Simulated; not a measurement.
# Re2HgSnSc4, PBE: a self-consistent calculation at fixed positions

Program: an electronic-structure code (development build), plane waves with its own PAW datasets. The cell is a known structure type with other elements put in, then strained and with its atoms displaced. It was generated, and needn't be a real material.

## Input

Lengths are in Å, energies in eV and positions fractional. Keys for the starting density, mixing and convergence are left out.

```yaml
crystal:
  lattice:
    - [-3.70176, 3.358565, 3.177214]
    - [3.660596, -3.649658, 3.470445]
    - [3.976873, 3.924771, -3.518741]
  atoms:
    - { symbol: Re, position: [0.500505, 0.010251, 0.503985] }
    - { symbol: Re, position: [0.993499, 0.503613, 0.500065] }
    - { symbol: Hg, position: [0.498393, 0.494399, 0.996056] }
    - { symbol: Sn, position: [0.003396, 0.001916, 0.997336] }
    - { symbol: Sc, position: [0.416474, 0.418106, 0.362715] }
    - { symbol: Sc, position: [0.58271, 0.942662, 0.996428] }
    - { symbol: Sc, position: [0.05356, 0.046509, 0.628073] }
    - { symbol: Sc, position: [0.949918, 0.582647, 0.004655] }
kpoints:
  mp_grid: { grid: [4, 4, 4], shift: [0.5, 0.0, 0.5] }
magnetization:
  spin_polarized: false
scf:
  occupations: { method: fermi_dirac }
  lower_state_search: "off"
hamiltonian:
  pseudopotentials: { kind: paw }
  xc: pbe
basis:
  ecutwfc: 420
```

## Result

- Free energy: -50110.6141 eV per cell, -6263.8268 eV per atom (its zero depends on the PAW datasets)
- Energy extrapolated to zero smearing: -50110.4764 eV per cell
- Valence electrons: 108
- k-points at the start of the run: 32
- Spin: not polarised

Electrons near each atom are the smooth valence density's integral over a sphere (radii in Å: Re 1.40, Hg 1.40, Sn 1.40, Sc 1.40). The spheres may overlap, only waves up to 11 Å⁻¹ are summed, and the values aren't ionic charges.

| Atom | Electrons |
|---|---|
| Re 1 | 13.17 |
| Re 2 | 13.16 |
| Hg 3 | 18.86 |
| Sn 4 | 12.78 |
| Sc 5 | 9.62 |
| Sc 6 | 9.66 |
| Sc 7 | 9.59 |
| Sc 8 | 9.64 |

Long-wave Fourier components of the smooth valence density, as its integral over the cell times exp(-iG·r), in electrons:

| h k l | d, Å | Re | Im |
|---|---|---|---|
| 0 0 1 | 5.454 | 9.84 | 0.52 |
| 0 1 -1 | 5.125 | -4.26 | -0.54 |
| 1 -1 0 | 5.070 | 10.1 | -2.08 |
| 1 0 -1 | 5.019 | -4.20 | 0.23 |
| 0 1 0 | 4.982 | -4.05 | -0.61 |
| 1 0 0 | 4.685 | -3.97 | -0.08 |
| 1 -1 -1 | 3.811 | 24.9 | 1.23 |
| 1 -1 1 | 3.624 | 24.1 | 1.21 |
| 1 1 -1 | 3.313 | 13.5 | -0.36 |
| 1 0 -2 | 3.146 | -4.31 | 18.4 |
| 0 1 -2 | 3.115 | -4.68 | 17.3 |
| 0 1 1 | 3.019 | -5.45 | 17.4 |
| 1 -2 0 | 2.977 | -4.31 | 17.1 |
| 1 -2 1 | 2.959 | -4.30 | 18.1 |

This state isn't known to be the ground state.
